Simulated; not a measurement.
# K4Ge2As4, PBEsol: a self-consistent calculation at fixed positions

Program: an electronic-structure code (development build), plane waves with its own PAW datasets. The cell matches entry 1008520 of the Crystallography Open Database, at 0.995 times its volume per atom.

## Input

Lengths are in Å, energies in eV and positions fractional. Keys for the starting density, mixing and convergence are left out.

```yaml
crystal:
  lattice:
    - [0.0, 0.0, 6.536657]
    - [6.634487, -3.507913, 3.268328]
    - [6.634487, 3.507913, -3.268328]
  atoms:
    - { symbol: K, position: [0.337, 0.0186, 0.6926] }
    - { symbol: K, position: [0.663, 0.9814, 0.3074] }
    - { symbol: K, position: [0.163, 0.6926, 0.0186] }
    - { symbol: K, position: [0.837, 0.3074, 0.9814] }
    - { symbol: Ge, position: [0.25, 0.5, 0.5] }
    - { symbol: Ge, position: [0.75, 0.5, 0.5] }
    - { symbol: As, position: [0.3269, 0.7761, 0.4299] }
    - { symbol: As, position: [0.6731, 0.2239, 0.5701] }
    - { symbol: As, position: [0.1731, 0.4299, 0.7761] }
    - { symbol: As, position: [0.8269, 0.5701, 0.2239] }
kpoints:
  mp_grid: { grid: [4, 3, 3], shift: [0.5, 0.5, 0.5] }
magnetization:
  spin_polarized: false
scf:
  occupations: { method: fermi_dirac }
  lower_state_search: "off"
hamiltonian:
  pseudopotentials: { kind: paw }
  xc: pbesol
basis:
  ecutwfc: 420
```

## Result

- Free energy: -33827.0495 eV per cell, -3382.7049 eV per atom (its zero depends on the PAW datasets)
- Energy extrapolated to zero smearing: -33827.0467 eV per cell
- Valence electrons: 124
- k-points at the start of the run: 12
- Spin: not polarised

Electrons near each atom are the smooth valence density's integral over a sphere (radii in Å: K 1.40, Ge 1.40, As 1.40). The spheres may overlap, only waves up to 11 Å⁻¹ are summed, and the values aren't ionic charges.

| Atom | Electrons |
|---|---|
| K 1 | 7.82 |
| K 2 | 7.82 |
| K 3 | 7.82 |
| K 4 | 7.82 |
| Ge 5 | 13.10 |
| Ge 6 | 13.10 |
| As 7 | 14.11 |
| As 8 | 14.11 |
| As 9 | 14.11 |
| As 10 | 14.11 |

Long-wave Fourier components of the smooth valence density, as its integral over the cell times exp(-iG·r), in electrons:

| h k l | d, Å | Re | Im |
|---|---|---|---|
| 0 1 1 | 6.635 | 33.1 | 0.00 |
| 0 0 1 | 6.202 | -35.6 | 0.00 |
| 0 1 0 | 6.202 | -35.6 | 0.00 |
| 1 0 -2 | 3.880 | -19.6 | 0.00 |
| 1 2 0 | 3.880 | 19.6 | 0.00 |
| 1 1 1 | 3.880 | -19.6 | 0.00 |
| 1 -1 -1 | 3.880 | 19.6 | 0.00 |
| 0 1 2 | 3.741 | -24.7 | 0.00 |
| 0 2 1 | 3.741 | -24.7 | 0.00 |
| 0 1 -1 | 3.508 | -14.7 | 0.00 |
| 0 2 2 | 3.317 | -35.4 | 0.00 |
| 2 1 -1 | 3.268 | 44.7 | 0.00 |
| 0 0 2 | 3.101 | 15.3 | 0.00 |
| 0 2 0 | 3.101 | 15.3 | 0.00 |

This state isn't known to be the ground state.
